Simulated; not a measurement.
# Ni4Si2O8, PBE +U: a self-consistent calculation at fixed positions

Program: an electronic-structure code (development build), plane waves with its own PAW datasets. The cell matches entry 9005828 of the Crystallography Open Database, at 0.993 times its volume per atom.

## Input

Lengths are in Å, energies in eV and positions fractional. Keys for the starting density, mixing and convergence are left out.

```yaml
crystal:
  lattice:
    - [0.0, 4.03515395, 4.03515395]
    - [4.03515395, 0.0, 4.03515395]
    - [4.03515395, 4.03515395, 0.0]
  atoms:
    - { symbol: Ni, position: [0.625, 0.625, 0.625] }
    - { symbol: Ni, position: [0.125, 0.625, 0.625] }
    - { symbol: Ni, position: [0.625, 0.625, 0.125] }
    - { symbol: Ni, position: [0.625, 0.125, 0.625] }
    - { symbol: Si, position: [0.0, 0.0, 0.0] }
    - { symbol: Si, position: [0.25, 0.25, 0.25] }
    - { symbol: O, position: [0.368, 0.368, 0.368] }
    - { symbol: O, position: [0.354, 0.882, 0.882] }
    - { symbol: O, position: [0.368, 0.368, 0.896] }
    - { symbol: O, position: [0.882, 0.354, 0.882] }
    - { symbol: O, position: [0.896, 0.368, 0.368] }
    - { symbol: O, position: [0.882, 0.882, 0.882] }
    - { symbol: O, position: [0.368, 0.896, 0.368] }
    - { symbol: O, position: [0.882, 0.882, 0.354] }
kpoints:
  mp_grid: { grid: [4, 4, 4], shift: [0.0, 0.0, 0.0] }
magnetization:
  spin_polarized: true
scf:
  occupations: { method: methfessel_paxton, width: 0.0363 }
hamiltonian:
  pseudopotentials: { kind: paw }
  xc: pbe
  hubbard:
    projectors: all-electron-ortho-atomic
    sites: [{ species: Ni, l: d, u_eff: 4.28 }]
basis:
  ecutwfc: 420
```

## Result

- Free energy: -29168.1711 eV per cell, -2083.4408 eV per atom (its zero depends on the PAW datasets)
- Energy extrapolated to zero smearing: -29168.1711 eV per cell
- Valence electrons: 128
- k-points at the start of the run: 36 (the crystal's symmetry wasn't imposed)
- Spin: collinear
- Total spin moment of the cell: about 8.0 μB

Electrons near each atom are the smooth valence density's integral over a sphere (radii in Å: Ni 1.38, Si 1.40, O 0.95). The spheres may overlap, only waves up to 11 Å⁻¹ are summed, and the values aren't ionic charges. The spin moments are the program's own, from other spheres that don't overlap.

| Atom | Electrons | Spin moment, μB |
|---|---|---|
| Ni 1 | 17.58 | 1.67 |
| Ni 2 | 17.58 | 1.67 |
| Ni 3 | 17.58 | 1.67 |
| Ni 4 | 17.58 | 1.67 |
| Si 5 | 6.82 | 0.01 |
| Si 6 | 6.82 | 0.01 |
| O 7 | 5.87 | 0.11 |
| O 8 | 5.87 | 0.11 |
| O 9 | 5.87 | 0.11 |
| O 10 | 5.87 | 0.11 |
| O 11 | 5.87 | 0.11 |
| O 12 | 5.87 | 0.11 |
| O 13 | 5.87 | 0.11 |
| O 14 | 5.87 | 0.11 |

Long-wave Fourier components of the smooth valence density, as its integral over the cell times exp(-iG·r), in electrons:

| h k l | d, Å | Re | Im |
|---|---|---|---|
| 0 0 1 | 4.659 | -18.0 | 18.0 |
| 0 1 0 | 4.659 | -18.0 | 18.0 |
| 1 0 0 | 4.659 | -18.0 | 18.0 |
| 1 1 1 | 4.659 | -18.0 | -18.0 |
| 0 1 -1 | 2.853 | 1.75 | 0.00 |
| 1 0 -1 | 2.853 | 1.75 | 0.00 |
| 1 1 2 | 2.853 | 1.75 | 0.00 |
| 1 2 1 | 2.853 | 1.75 | 0.00 |
| 1 -1 0 | 2.853 | 1.75 | 0.00 |
| 2 1 1 | 2.853 | 1.75 | 0.00 |
| 1 2 2 | 2.433 | 18.0 | -18.0 |
| 2 1 2 | 2.433 | 18.0 | -18.0 |
| 0 1 2 | 2.433 | 18.0 | 18.0 |
| 0 2 1 | 2.433 | 18.0 | 18.0 |

This state isn't known to be the ground state.
